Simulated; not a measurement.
# Eu3LaO6, r2SCAN: a self-consistent calculation at fixed positions

Program: an electronic-structure code (development build), plane waves with its own PAW datasets. The cell is a known structure type with other elements put in, at an estimated volume. It was generated, and needn't be a real material.

## Input

Lengths are in Å, energies in eV and positions fractional. Keys for the starting density, mixing and convergence are left out.

```yaml
crystal:
  lattice:
    - [0.0, 4.30921859, 4.30921859]
    - [4.30921859, 0.0, 4.30921859]
    - [4.30921859, 4.30921859, 0.0]
  atoms:
    - { symbol: Eu, position: [0.5, 0.5, 0.5] }
    - { symbol: La, position: [0.0, 0.0, 0.0] }
    - { symbol: O, position: [0.75, 0.25, 0.25] }
    - { symbol: O, position: [0.25, 0.75, 0.25] }
    - { symbol: O, position: [0.25, 0.75, 0.75] }
    - { symbol: O, position: [0.75, 0.25, 0.75] }
    - { symbol: O, position: [0.25, 0.25, 0.75] }
    - { symbol: O, position: [0.75, 0.75, 0.25] }
    - { symbol: Eu, position: [0.25, 0.25, 0.25] }
    - { symbol: Eu, position: [0.75, 0.75, 0.75] }
kpoints:
  mp_grid: { grid: [4, 4, 4], shift: [0.0, 0.0, 0.0] }
magnetization:
  spin_polarized: false
scf:
  occupations: { method: fermi_dirac }
  lower_state_search: standard
hamiltonian:
  pseudopotentials: { kind: paw }
  xc: r2scan
basis:
  ecutwfc: 500
```

## Result

- Free energy: -36006.0488 eV per cell, -3600.6049 eV per atom (its zero depends on the PAW datasets)
- Energy extrapolated to zero smearing: -36005.7992 eV per cell
- Valence electrons: 98
- k-points at the start of the run: 36 (the crystal's symmetry wasn't imposed)
- Spin: not polarised

Electrons near each atom are the smooth valence density's integral over a sphere (radii in Å: Eu 1.40, La 1.40, O 0.95). The spheres may overlap, only waves up to 11 Å⁻¹ are summed, and the values aren't ionic charges.

| Atom | Electrons |
|---|---|
| Eu 1 | 15.27 |
| La 2 | 8.99 |
| O 3 | 5.71 |
| O 4 | 5.71 |
| O 5 | 5.71 |
| O 6 | 5.71 |
| O 7 | 5.71 |
| O 8 | 5.71 |
| Eu 9 | 14.46 |
| Eu 10 | 14.46 |

Long-wave Fourier components of the smooth valence density, as its integral over the cell times exp(-iG·r), in electrons:

| h k l | d, Å | Re | Im |
|---|---|---|---|
| 0 0 1 | 4.976 | -5.88 | 0.00 |
| 0 1 0 | 4.976 | -5.88 | 0.00 |
| 1 0 0 | 4.976 | -5.88 | 0.00 |
| 1 1 1 | 4.976 | -5.88 | 0.00 |
| 0 1 1 | 4.309 | 5.31 | 0.00 |
| 1 0 1 | 4.309 | 5.31 | 0.00 |
| 1 1 0 | 4.309 | 5.31 | 0.00 |
| 0 1 -1 | 3.047 | 24.2 | 0.00 |
| 1 0 -1 | 3.047 | 24.2 | 0.00 |
| 1 1 2 | 3.047 | 24.2 | 0.00 |
| 1 2 1 | 3.047 | 24.2 | 0.00 |
| 1 -1 0 | 3.047 | 24.2 | 0.00 |
| 2 1 1 | 3.047 | 24.2 | 0.00 |
| 0 1 2 | 2.599 | -5.11 | 0.00 |

This state isn't known to be the ground state.
